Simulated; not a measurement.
# C2, PBE: a self-consistent calculation at fixed positions

Program: an electronic-structure code (development build), plane waves with its own PAW datasets. The system is an isolated atom, molecule or cluster in a periodic box.

## Input

Lengths are in Å, energies in eV and positions fractional. Keys for the starting density, mixing and convergence are left out.

```yaml
crystal:
  lattice:
    - [11.385588, 0.0, 0.0]
    - [0.0, 10.949782, 0.0]
    - [0.0, 0.0, 9.081198]
  atoms:
    - { symbol: C, position: [0.189603, 0.218281, 0.914038] }
    - { symbol: C, position: [0.133794, 0.076561, 0.959163] }
kpoints:
  mp_grid: { grid: [1, 1, 1], shift: [0.0, 0.0, 0.0] }
magnetization:
  spin_polarized: false
scf:
  occupations: { method: gaussian, width: 0.0839 }
  lower_state_search: "off"
hamiltonian:
  pseudopotentials: { kind: paw }
  xc: pbe
basis:
  ecutwfc: 420
```

## Result

- Free energy: -490.1724 eV per cell, -245.0862 eV per atom (its zero depends on the PAW datasets)
- Energy extrapolated to zero smearing: -490.1138 eV per cell
- Valence electrons: 8
- k-points at the start of the run: 1
- Spin: not polarised

Electrons near each atom are the smooth valence density's integral over a sphere (radii in Å: C 1.06). The spheres may overlap, only waves up to 11 Å⁻¹ are summed, and the values aren't ionic charges.

| Atom | Electrons |
|---|---|
| C 1 | 3.11 |
| C 2 | 3.11 |

Long-wave Fourier components of the smooth valence density, as its integral over the cell times exp(-iG·r), in electrons:

| h k l | d, Å | Re | Im |
|---|---|---|---|
| 1 0 0 | 11.386 | 3.96 | -6.38 |
| 0 1 0 | 10.950 | 4.09 | -5.44 |
| 0 0 1 | 9.081 | 6.78 | 2.85 |
| 1 1 0 | 7.892 | -2.10 | -5.40 |
| 1 -1 0 | 7.892 | 6.95 | -0.62 |
| 1 0 1 | 7.099 | 5.79 | -4.11 |
| 1 0 -1 | 7.099 | 1.05 | -6.64 |
| 0 1 1 | 6.990 | 5.81 | -3.39 |
| 0 1 -1 | 6.990 | 1.41 | -5.62 |
| 1 1 1 | 5.957 | 0.16 | -5.94 |
| 1 1 -1 | 5.957 | -3.31 | -3.41 |
| 1 -1 1 | 5.957 | 5.87 | 1.87 |
| 1 -1 -1 | 5.957 | 5.93 | -3.15 |
| 2 0 0 | 5.693 | -2.77 | -5.58 |

This state isn't known to be the ground state.
